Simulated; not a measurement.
# SrLu6GeTe, r2SCAN: a self-consistent calculation at fixed positions

Program: an electronic-structure code (development build), plane waves with its own PAW datasets. The cell is disordered. It was generated, and needn't be a real material.

## Input

Lengths are in Å, energies in eV and positions fractional. Keys for the starting density, mixing and convergence are left out.

```yaml
crystal:
  lattice:
    - [6.903098, -0.18294, -0.450446]
    - [-0.973541, 5.86339, -0.488025]
    - [-0.761261, 0.856825, 5.698996]
  atoms:
    - { symbol: Sr, position: [0.245175, 0.561796, 0.239565] }
    - { symbol: Lu, position: [0.048641, 0.988035, 0.287013] }
    - { symbol: Lu, position: [0.657241, 0.570696, 0.78331] }
    - { symbol: Lu, position: [0.490195, 0.059914, 0.545806] }
    - { symbol: Lu, position: [0.799974, 0.368735, 0.28741] }
    - { symbol: Lu, position: [0.381842, 0.177023, 0.005205] }
    - { symbol: Lu, position: [0.09147, 0.622823, 0.697894] }
    - { symbol: Ge, position: [0.875532, 0.986121, 0.674712] }
    - { symbol: Te, position: [0.65478, 0.775993, 0.304553] }
kpoints:
  mp_grid: { grid: [3, 3, 3], shift: [0.5, 0.0, 0.0] }
magnetization:
  spin_polarized: false
scf:
  occupations: { method: fermi_dirac }
  lower_state_search: "off"
hamiltonian:
  pseudopotentials: { kind: paw }
  xc: r2scan
basis:
  ecutwfc: 500
```

## Result

- Free energy: -103311.6866 eV per cell, -11479.0763 eV per atom (its zero depends on the PAW datasets)
- Energy extrapolated to zero smearing: -103311.5285 eV per cell
- Valence electrons: 190
- k-points at the start of the run: 14
- Spin: not polarised

Electrons near each atom are the smooth valence density's integral over a sphere (radii in Å: Sr 1.40, Lu 1.40, Ge 1.40, Te 1.40). The spheres may overlap, only waves up to 11 Å⁻¹ are summed, and the values aren't ionic charges.

| Atom | Electrons |
|---|---|
| Sr 1 | 8.34 |
| Lu 2 | 23.11 |
| Lu 3 | 22.98 |
| Lu 4 | 23.10 |
| Lu 5 | 23.13 |
| Lu 6 | 23.00 |
| Lu 7 | 22.96 |
| Ge 8 | 13.17 |
| Te 9 | 14.46 |

Long-wave Fourier components of the smooth valence density, as its integral over the cell times exp(-iG·r), in electrons:

| h k l | d, Å | Re | Im |
|---|---|---|---|
| 1 0 0 | 6.684 | -2.77 | 17.1 |
| 0 1 0 | 5.855 | 8.99 | -0.22 |
| 0 0 1 | 5.690 | -21.7 | -4.33 |
| 1 -1 0 | 4.831 | 0.00 | -38.3 |
| 1 0 -1 | 4.796 | -13.1 | -4.68 |
| 0 1 1 | 4.190 | -36.4 | -33.2 |
| 1 1 0 | 4.073 | -11.0 | 0.72 |
| 1 -1 -1 | 4.054 | 18.7 | -8.59 |
| 1 0 1 | 3.982 | -8.26 | -26.7 |
| 0 1 -1 | 3.979 | 4.73 | 3.63 |
| 1 1 -1 | 3.441 | 22.1 | 13.4 |
| 1 -1 1 | 3.397 | 29.5 | -17.4 |
| 2 0 0 | 3.342 | 11.3 | -12.2 |
| 1 1 1 | 3.196 | -30.2 | -23.7 |

This state isn't known to be the ground state.
